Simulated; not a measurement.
# SLa, r2SCAN: a self-consistent calculation at fixed positions

Program: an electronic-structure code (development build), plane waves with its own PAW datasets. The cell is a known structure type with other elements put in, at an estimated volume. It was generated, and needn't be a real material.

## Input

Lengths are in Å, energies in eV and positions fractional. Keys for the starting density, mixing and convergence are left out.

```yaml
crystal:
  lattice:
    - [0.0, 2.853087, 2.853087]
    - [2.853087, 0.0, 2.853087]
    - [2.853087, 2.853087, 0.0]
  atoms:
    - { symbol: S, position: [0.0, 0.0, 0.0] }
    - { symbol: La, position: [0.5, 0.5, 0.5] }
kpoints:
  mp_grid: { grid: [6, 6, 6], shift: [0.0, 0.0, 0.0] }
magnetization:
  spin_polarized: false
scf:
  occupations: { method: fermi_dirac }
  lower_state_search: "off"
hamiltonian:
  pseudopotentials: { kind: paw }
  xc: r2scan
basis:
  ecutwfc: 500
```

## Result

- Free energy: -7175.2762 eV per cell, -3587.6381 eV per atom (its zero depends on the PAW datasets)
- Energy extrapolated to zero smearing: -7175.2658 eV per cell
- Valence electrons: 17
- k-points at the start of the run: 16
- Spin: not polarised

Electrons near each atom are the smooth valence density's integral over a sphere (radii in Å: S 1.32, La 1.40). The spheres may overlap, only waves up to 11 Å⁻¹ are summed, and the values aren't ionic charges.

| Atom | Electrons |
|---|---|
| S 1 | 5.57 |
| La 2 | 8.31 |

Long-wave Fourier components of the smooth valence density, as its integral over the cell times exp(-iG·r), in electrons:

| h k l | d, Å | Re | Im |
|---|---|---|---|
| 0 0 1 | 3.295 | -1.54 | 0.00 |
| 0 1 0 | 3.295 | -1.54 | 0.00 |
| 1 0 0 | 3.295 | -1.54 | 0.00 |
| 1 1 1 | 3.295 | -1.54 | 0.00 |
| 0 1 1 | 2.853 | 6.11 | 0.00 |
| 1 0 1 | 2.853 | 6.11 | 0.00 |
| 1 1 0 | 2.853 | 6.11 | 0.00 |
| 0 1 -1 | 2.017 | 2.27 | 0.00 |
| 1 0 -1 | 2.017 | 2.27 | 0.00 |
| 1 1 2 | 2.017 | 2.27 | 0.00 |
| 1 2 1 | 2.017 | 2.27 | 0.00 |
| 1 -1 0 | 2.017 | 2.27 | 0.00 |
| 2 1 1 | 2.017 | 2.27 | 0.00 |
| 0 1 2 | 1.720 | -0.40 | 0.00 |

This state isn't known to be the ground state.
